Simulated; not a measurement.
# Sb4Cu4S8, a composed functional: a self-consistent calculation at fixed positions

Program: an electronic-structure code (development build), plane waves with its own PAW datasets. The cell is a known structure type with other elements put in, at an estimated volume. It was generated, and needn't be a real material.

## Input

Lengths are in Å, energies in eV and positions fractional. Keys for the starting density, mixing and convergence are left out.

```yaml
crystal:
  lattice:
    - [6.093147, 0.0, 0.0]
    - [0.0, 3.86977, 0.0]
    - [0.0, 0.0, 14.436531]
  atoms:
    - { symbol: Sb, position: [0.228, 0.25, 0.063] }
    - { symbol: Sb, position: [0.272, 0.75, 0.563] }
    - { symbol: Sb, position: [0.728, 0.25, 0.437] }
    - { symbol: Sb, position: [0.772, 0.75, 0.937] }
    - { symbol: Cu, position: [0.25, 0.25, 0.825] }
    - { symbol: Cu, position: [0.25, 0.75, 0.325] }
    - { symbol: Cu, position: [0.75, 0.25, 0.675] }
    - { symbol: Cu, position: [0.75, 0.75, 0.175] }
    - { symbol: S, position: [0.875, 0.25, 0.825] }
    - { symbol: S, position: [0.625, 0.75, 0.325] }
    - { symbol: S, position: [0.375, 0.25, 0.675] }
    - { symbol: S, position: [0.125, 0.75, 0.175] }
    - { symbol: S, position: [0.625, 0.25, 0.097] }
    - { symbol: S, position: [0.875, 0.75, 0.597] }
    - { symbol: S, position: [0.125, 0.25, 0.403] }
    - { symbol: S, position: [0.375, 0.75, 0.903] }
kpoints:
  mp_grid: { grid: [3, 5, 2], shift: [0.5, 0.0, 0.0] }
magnetization:
  spin_polarized: false
scf:
  occupations: { method: fermi_dirac, width: 0.0532 }
  lower_state_search: "off"
hamiltonian:
  pseudopotentials: { kind: paw }
  xc: { exchange: slater, correlation: pbe }
basis:
  ecutwfc: 420
```

## Result

- Free energy: -58033.4119 eV per cell, -3627.0882 eV per atom (its zero depends on the PAW datasets)
- Energy extrapolated to zero smearing: -58033.4114 eV per cell
- Valence electrons: 184
- k-points at the start of the run: 12
- Spin: not polarised

Electrons near each atom are the smooth valence density's integral over a sphere (radii in Å: Sb 1.40, Cu 1.40, S 1.32). The spheres may overlap, only waves up to 11 Å⁻¹ are summed, and the values aren't ionic charges.

| Atom | Electrons |
|---|---|
| Sb 1 | 12.92 |
| Sb 2 | 12.92 |
| Sb 3 | 12.92 |
| Sb 4 | 12.92 |
| Cu 5 | 18.68 |
| Cu 6 | 18.68 |
| Cu 7 | 18.68 |
| Cu 8 | 18.68 |
| S 9 | 5.30 |
| S 10 | 5.30 |
| S 11 | 5.30 |
| S 12 | 5.30 |
| S 13 | 5.27 |
| S 14 | 5.27 |
| S 15 | 5.27 |
| S 16 | 5.27 |

Long-wave Fourier components of the smooth valence density, as its integral over the cell times exp(-iG·r), in electrons:

| h k l | d, Å | Re | Im |
|---|---|---|---|
| 0 0 2 | 7.218 | -9.93 | 0.00 |
| 1 0 1 | 5.614 | 1.39 | 0.00 |
| 1 0 -1 | 5.614 | 1.39 | 0.00 |
| 1 0 2 | 4.656 | 23.5 | 0.00 |
| 1 0 -2 | 4.656 | -23.5 | 0.00 |
| 1 0 3 | 3.776 | -4.97 | 0.00 |
| 1 0 -3 | 3.776 | -4.97 | 0.00 |
| 0 1 1 | 3.738 | 45.0 | 0.00 |
| 0 1 -1 | 3.738 | -45.0 | 0.00 |
| 0 0 4 | 3.609 | -33.9 | 0.00 |
| 1 1 1 | 3.186 | -50.6 | 0.00 |
| 1 1 -1 | 3.186 | -50.6 | 0.00 |
| 1 -1 1 | 3.186 | 50.6 | 0.00 |
| 1 -1 -1 | 3.186 | 50.6 | 0.00 |

This state isn't known to be the ground state.
